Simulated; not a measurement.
# Al4C3, a composed functional: a self-consistent calculation at fixed positions

Program: an electronic-structure code (development build), plane waves with its own PAW datasets. The cell is strained, with displaced atoms. It was generated, and needn't be a real material.

## Input

Lengths are in Å, energies in eV and positions fractional. Keys for the starting density, mixing and convergence are left out.

```yaml
crystal:
  lattice:
    - [-0.002631, -1.698848, 2.856759]
    - [0.650694, -1.569069, -2.857356]
    - [8.482279, -0.000325, -0.008016]
  atoms:
    - { symbol: Al, position: [0.270801, 0.548364, 0.108896] }
    - { symbol: C, position: [0.209818, 0.46365, 0.341617] }
    - { symbol: Al, position: [0.888376, 0.690582, 0.389589] }
    - { symbol: Al, position: [0.681926, 0.382839, 0.895778] }
    - { symbol: C, position: [0.783484, 0.580722, 0.651523] }
    - { symbol: C, position: [0.97725, 0.974208, 0.008045] }
    - { symbol: Al, position: [0.137835, 0.261425, 0.610245] }
kpoints:
  mp_grid: { grid: [6, 6, 2], shift: [0.0, 0.5, 0.0] }
magnetization:
  spin_polarized: false
scf:
  occupations: { method: fermi_dirac }
  lower_state_search: "off"
hamiltonian:
  pseudopotentials: { kind: paw }
  xc:
    exchange: { pbe: { weight: 1.0, kappa: 0.925, mu: 0.1689 } }
    correlation: lyp
basis:
  ecutwfc: 420
```

## Result

- Free energy: -2869.5608 eV per cell, -409.9373 eV per atom (its zero depends on the PAW datasets)
- Energy extrapolated to zero smearing: -2869.5579 eV per cell
- Valence electrons: 24
- k-points at the start of the run: 36
- Spin: not polarised

Electrons near each atom are the smooth valence density's integral over a sphere (radii in Å: Al 1.40, C 1.06). The spheres may overlap, only waves up to 11 Å⁻¹ are summed, and the values aren't ionic charges.

| Atom | Electrons |
|---|---|
| Al 1 | 2.89 |
| C 2 | 4.19 |
| Al 3 | 3.28 |
| Al 4 | 2.69 |
| C 5 | 4.12 |
| C 6 | 3.99 |
| Al 7 | 3.10 |

Long-wave Fourier components of the smooth valence density, as its integral over the cell times exp(-iG·r), in electrons:

| h k l | d, Å | Re | Im |
|---|---|---|---|
| 0 0 1 | 8.263 | -0.56 | -0.36 |
| 0 0 2 | 4.132 | 1.62 | -0.43 |
| 1 0 0 | 2.864 | 3.95 | 0.26 |
| 0 1 1 | 2.864 | 3.93 | 0.19 |
| 1 -1 0 | 2.857 | 3.27 | 0.04 |
| 0 1 0 | 2.809 | -2.95 | 0.85 |
| 1 0 1 | 2.806 | -2.85 | -0.06 |
| 1 -1 -1 | 2.803 | -2.40 | -0.59 |
| 0 0 3 | 2.754 | 7.04 | -0.02 |
| 1 0 -1 | 2.616 | 4.79 | 0.50 |
| 0 1 2 | 2.613 | 4.75 | -0.26 |
| 1 -1 1 | 2.608 | 5.15 | 0.56 |
| 0 1 -1 | 2.493 | 4.78 | -0.26 |
| 1 -1 -2 | 2.490 | 4.95 | 0.71 |

This state isn't known to be the ground state.
